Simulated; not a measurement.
# Si2Sc3Se8Na, a composed functional: a self-consistent calculation at fixed positions

Program: an electronic-structure code (development build), plane waves with its own PAW datasets. The cell is a known structure type with other elements put in, at an estimated volume. It was generated, and needn't be a real material.

## Input

Lengths are in Å, energies in eV and positions fractional. Keys for the starting density, mixing and convergence are left out.

```yaml
crystal:
  lattice:
    - [3.933302, 6.812678, 0.0]
    - [-3.933302, 6.812678, 0.0]
    - [0.0, 0.0, 6.300747]
  atoms:
    - { symbol: Si, position: [0.66667, 0.66666, 0.39747] }
    - { symbol: Si, position: [0.33333, 0.33334, 0.60253] }
    - { symbol: Sc, position: [0.5, 0.5, 0.0] }
    - { symbol: Sc, position: [0.0, 0.5, 0.0] }
    - { symbol: Sc, position: [0.5, 0.0, 0.0] }
    - { symbol: Se, position: [0.66667, 0.66666, 0.76784] }
    - { symbol: Se, position: [0.33333, 0.33334, 0.23216] }
    - { symbol: Se, position: [0.3558, 0.8221, 0.23651] }
    - { symbol: Se, position: [0.8221, 0.3558, 0.23651] }
    - { symbol: Se, position: [0.8221, 0.8221, 0.23651] }
    - { symbol: Se, position: [0.1779, 0.1779, 0.76349] }
    - { symbol: Se, position: [0.1779, 0.6442, 0.76349] }
    - { symbol: Se, position: [0.6442, 0.1779, 0.76349] }
    - { symbol: Na, position: [0.0, 0.0, 0.5] }
kpoints:
  mp_grid: { grid: [3, 3, 3], shift: [0.0, 0.0, 0.5] }
magnetization:
  spin_polarized: false
scf:
  occupations: { method: fermi_dirac }
  lower_state_search: "off"
hamiltonian:
  pseudopotentials: { kind: paw }
  xc: { exchange: r2scan, correlation: pbe }
basis:
  ecutwfc: 500
```

## Result

- Free energy: -53027.9430 eV per cell, -3787.7102 eV per atom (its zero depends on the PAW datasets)
- Energy extrapolated to zero smearing: -53027.8431 eV per cell
- Valence electrons: 178
- k-points at the start of the run: 7
- Spin: not polarised

Electrons near each atom are the smooth valence density's integral over a sphere (radii in Å: Si 1.40, Sc 1.40, Se 1.40, Na 1.40). The spheres may overlap, only waves up to 11 Å⁻¹ are summed, and the values aren't ionic charges.

| Atom | Electrons |
|---|---|
| Si 1 | 3.46 |
| Si 2 | 3.46 |
| Sc 3 | 9.58 |
| Sc 4 | 9.58 |
| Sc 5 | 9.58 |
| Se 6 | 15.25 |
| Se 7 | 15.25 |
| Se 8 | 15.23 |
| Se 9 | 15.23 |
| Se 10 | 15.23 |
| Se 11 | 15.23 |
| Se 12 | 15.23 |
| Se 13 | 15.23 |
| Na 14 | 8.26 |

Long-wave Fourier components of the smooth valence density, as its integral over the cell times exp(-iG·r), in electrons:

| h k l | d, Å | Re | Im |
|---|---|---|---|
| 0 1 0 | 6.813 | -11.4 | 0.00 |
| 1 0 0 | 6.813 | -11.4 | 0.00 |
| 1 1 0 | 6.813 | -11.4 | 0.00 |
| 0 0 1 | 6.301 | 25.9 | 0.00 |
| 0 1 1 | 4.626 | -8.92 | 0.00 |
| 0 1 -1 | 4.626 | -21.4 | 0.00 |
| 1 0 1 | 4.626 | -8.92 | 0.00 |
| 1 0 -1 | 4.626 | -21.4 | 0.00 |
| 1 1 1 | 4.626 | -21.4 | 0.00 |
| 1 1 -1 | 4.626 | -8.92 | 0.00 |
| 1 -1 0 | 3.933 | 4.17 | 0.00 |
| 2 1 0 | 3.933 | 4.17 | 0.00 |
| 1 2 0 | 3.933 | 4.17 | 0.00 |
| 0 2 0 | 3.406 | -20.2 | 0.00 |

This state isn't known to be the ground state.
